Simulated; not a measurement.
# C2SH5, PBE: a self-consistent calculation at fixed positions

Program: an electronic-structure code (development build), plane waves with its own PAW datasets. The system is an isolated atom, molecule or cluster in a periodic box.

## Input

Lengths are in Å, energies in eV and positions fractional. Keys for the starting density, mixing and convergence are left out.

```yaml
crystal:
  lattice:
    - [10.23929, 0.0, 0.0]
    - [0.0, 9.995526, 0.0]
    - [0.0, 0.0, 11.198657]
  atoms:
    - { symbol: C, position: [0.547983122, 0.500686354, 0.501475877] }
    - { symbol: C, position: [0.44291882, 0.577798116, 0.434690771], spin: 1.0 }
    - { symbol: S, position: [0.490532453, 0.447468693, 0.645397058] }
    - { symbol: H, position: [0.632335006, 0.566470583, 0.515076456] }
    - { symbol: H, position: [0.579778664, 0.418255349, 0.452581121] }
    - { symbol: H, position: [0.488559742, 0.611242063, 0.354602942] }
    - { symbol: H, position: [0.367664994, 0.511286438, 0.418585096] }
    - { symbol: H, position: [0.378026429, 0.388757937, 0.604339549] }
kpoints:
  mp_grid: { grid: [1, 1, 1], shift: [0.0, 0.0, 0.0] }
magnetization:
  spin_polarized: true
scf:
  occupations: { method: fermi_dirac, width: 0.0482 }
hamiltonian:
  pseudopotentials: { kind: paw }
  xc: pbe
basis:
  ecutwfc: 420
```

## Result

- Free energy: -1481.6757 eV per cell, -185.2095 eV per atom (its zero depends on the PAW datasets)
- Energy extrapolated to zero smearing: -1481.6757 eV per cell
- Valence electrons: 19
- k-points at the start of the run: 1
- Spin: collinear
- Total spin moment of the cell: about 1.0 μB

Electrons near each atom are the smooth valence density's integral over a sphere (radii in Å: C 1.06, S 1.32, H 0.66). The spheres may overlap, only waves up to 11 Å⁻¹ are summed, and the values aren't ionic charges. The spin moments are the program's own, from other spheres that don't overlap.

| Atom | Electrons | Spin moment, μB |
|---|---|---|
| C 1 | 4.60 | 0.00 |
| C 2 | 4.32 | 0.15 |
| S 3 | 5.65 | 0.00 |
| H 4 | 0.87 | 0.00 |
| H 5 | 0.94 | 0.02 |
| H 6 | 0.90 | 0.00 |
| H 7 | 0.95 | 0.00 |
| H 8 | 0.74 | 0.00 |

Long-wave Fourier components of the smooth valence density, as its integral over the cell times exp(-iG·r), in electrons:

| h k l | d, Å | Re | Im |
|---|---|---|---|
| 0 0 1 | 11.199 | -14.8 | 2.28 |
| 1 0 0 | 10.239 | -16.6 | -0.84 |
| 0 1 0 | 9.995 | -16.5 | 0.03 |
| 1 0 1 | 7.557 | 12.6 | -1.79 |
| 1 0 -1 | 7.557 | 13.1 | 2.49 |
| 0 1 1 | 7.457 | 15.7 | -2.51 |
| 0 1 -1 | 7.457 | 10.2 | 1.52 |
| 1 1 0 | 7.152 | 14.7 | 0.56 |
| 1 -1 0 | 7.152 | 14.2 | 0.59 |
| 1 1 1 | 6.028 | -13.8 | 1.55 |
| 1 1 -1 | 6.028 | -9.29 | -1.04 |
| 1 -1 1 | 6.028 | -8.31 | 1.96 |
| 1 -1 -1 | 6.028 | -13.7 | -3.11 |
| 0 0 2 | 5.599 | 6.46 | -1.11 |

This state isn't known to be the ground state.
